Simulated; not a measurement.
# Be2Te2, r2SCAN: a self-consistent calculation at fixed positions

Program: an electronic-structure code (development build), plane waves with its own PAW datasets. The cell is strained, with displaced atoms. It was generated, and needn't be a real material.

## Input

Lengths are in Å, energies in eV and positions fractional. Keys for the starting density, mixing and convergence are left out.

```yaml
crystal:
  lattice:
    - [-2.811517, -0.103607, 2.849315]
    - [2.73833, -0.021363, 2.776128]
    - [0.082245, 5.574787, -0.12497]
  atoms:
    - { symbol: Be, position: [0.02416, 0.904051, 0.977452] }
    - { symbol: Be, position: [0.558533, 0.50272, 0.508232] }
    - { symbol: Te, position: [0.024887, 0.45332, 0.277525] }
    - { symbol: Te, position: [0.497266, 0.071239, 0.788791] }
kpoints:
  mp_grid: { grid: [5, 5, 3], shift: [0.5, 0.0, 0.0] }
magnetization:
  spin_polarized: false
scf:
  occupations: { method: fermi_dirac }
  lower_state_search: "off"
hamiltonian:
  pseudopotentials: { kind: paw }
  xc: r2scan
basis:
  ecutwfc: 500
```

## Result

- Free energy: -14177.3287 eV per cell, -3544.3322 eV per atom (its zero depends on the PAW datasets)
- Energy extrapolated to zero smearing: -14177.3285 eV per cell
- Valence electrons: 36
- k-points at the start of the run: 38
- Spin: not polarised

Electrons near each atom are the smooth valence density's integral over a sphere (radii in Å: Be 1.31, Te 1.40). The spheres may overlap, only waves up to 11 Å⁻¹ are summed, and the values aren't ionic charges.

| Atom | Electrons |
|---|---|
| Be 1 | 1.88 |
| Be 2 | 1.92 |
| Te 3 | 14.30 |
| Te 4 | 14.35 |

Long-wave Fourier components of the smooth valence density, as its integral over the cell times exp(-iG·r), in electrons:

| h k l | d, Å | Re | Im |
|---|---|---|---|
| 0 0 1 | 5.569 | 0.90 | 0.02 |
| 1 0 0 | 3.998 | -0.11 | -1.80 |
| 0 1 0 | 3.899 | -0.76 | -7.70 |
| 1 0 -1 | 3.331 | -1.49 | 19.9 |
| 0 1 -1 | 3.210 | 3.67 | -18.4 |
| 0 1 1 | 3.179 | 6.19 | 17.8 |
| 1 0 1 | 3.171 | -4.24 | -19.2 |
| 1 1 0 | 2.810 | -16.1 | 2.54 |
| 0 0 2 | 2.784 | -15.2 | 7.16 |
| 1 -1 0 | 2.773 | -15.0 | -0.53 |
| 1 1 -1 | 2.554 | 3.92 | 0.36 |
| 1 -1 -1 | 2.511 | -7.36 | -1.70 |
| 1 1 1 | 2.465 | -4.60 | 1.90 |
| 1 -1 1 | 2.455 | 6.16 | -1.25 |

This state isn't known to be the ground state.
